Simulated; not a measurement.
# VF6Na2Tl, PBE +U: a self-consistent calculation at fixed positions

Program: an electronic-structure code (development build), plane waves with its own PAW datasets. The cell is a known structure type with other elements put in, then strained and with its atoms displaced. It was generated, and needn't be a real material.

## Input

Lengths are in Å, energies in eV and positions fractional. Keys for the starting density, mixing and convergence are left out.

```yaml
crystal:
  lattice:
    - [0.013257, 4.231316, 4.231078]
    - [4.302878, -0.017508, 4.261842]
    - [4.312375, 4.271578, -0.027005]
  atoms:
    - { symbol: V, position: [0.00405, 0.015636, 0.962886] }
    - { symbol: F, position: [0.799528, 0.205051, 0.217626] }
    - { symbol: F, position: [0.2323, 0.831862, 0.182147] }
    - { symbol: F, position: [0.196033, 0.769738, 0.812277] }
    - { symbol: F, position: [0.778874, 0.196796, 0.80309] }
    - { symbol: F, position: [0.187861, 0.220083, 0.783056] }
    - { symbol: F, position: [0.796538, 0.772785, 0.226714] }
    - { symbol: Na, position: [0.253232, 0.275214, 0.223883] }
    - { symbol: Na, position: [0.732546, 0.749568, 0.74658] }
    - { symbol: Tl, position: [0.492852, 0.499621, 0.501488] }
kpoints:
  mp_grid: { grid: [4, 4, 4], shift: [0.5, 0.0, 0.0] }
magnetization:
  spin_polarized: true
scf:
  occupations: { method: fermi_dirac }
hamiltonian:
  pseudopotentials: { kind: paw }
  xc: pbe
  hubbard:
    projectors: all-electron-ortho-atomic
    sites: [{ species: V, l: d, u_eff: 3.56 }]
    double_counting: amf
basis:
  ecutwfc: 420
```

## Result

- Free energy: -22186.0052 eV per cell, -2218.6005 eV per atom (its zero depends on the PAW datasets)
- Energy extrapolated to zero smearing: -22186.0051 eV per cell
- Valence electrons: 86
- k-points at the start of the run: 32
- Spin: collinear, with every site's spin moment under 0.01 μB

Electrons near each atom are the smooth valence density's integral over a sphere (radii in Å: V 1.40, F 0.96, Na 1.40, Tl 1.40). The spheres may overlap, only waves up to 11 Å⁻¹ are summed, and the values aren't ionic charges.

| Atom | Electrons |
|---|---|
| V 1 | 15.36 |
| F 2 | 6.73 |
| F 3 | 6.74 |
| F 4 | 6.81 |
| F 5 | 6.87 |
| F 6 | 6.87 |
| F 7 | 6.73 |
| Na 8 | 8.06 |
| Na 9 | 8.06 |
| Tl 10 | 11.25 |

Eigenvalues of the Hubbard occupation matrices (spin up; spin down):

- V 1 3d: 0.11 0.13 0.22 0.24 0.98; 0.11 0.14 0.22 0.24 0.98

Long-wave Fourier components of the smooth valence density, as its integral over the cell times exp(-iG·r), in electrons:

| h k l | d, Å | Re | Im |
|---|---|---|---|
| 0 0 1 | 4.964 | 12.3 | 2.27 |
| 0 1 0 | 4.950 | 9.42 | -1.13 |
| 1 1 1 | 4.922 | 9.43 | 0.85 |
| 1 0 0 | 4.902 | 9.98 | -0.54 |
| 0 1 1 | 4.301 | 18.6 | 0.53 |
| 1 0 1 | 4.260 | 18.6 | -0.61 |
| 1 1 0 | 4.260 | 18.1 | -1.42 |
| 1 1 2 | 3.035 | 19.3 | 6.39 |
| 0 1 -1 | 3.033 | 20.7 | -2.44 |
| 1 2 1 | 3.028 | 18.9 | -3.05 |
| 1 0 -1 | 3.025 | 20.3 | -4.98 |
| 1 -1 0 | 3.019 | 20.5 | 2.94 |
| 2 1 1 | 2.992 | 19.9 | 3.26 |
| 0 1 2 | 2.595 | -1.79 | 3.46 |

This state isn't known to be the ground state.
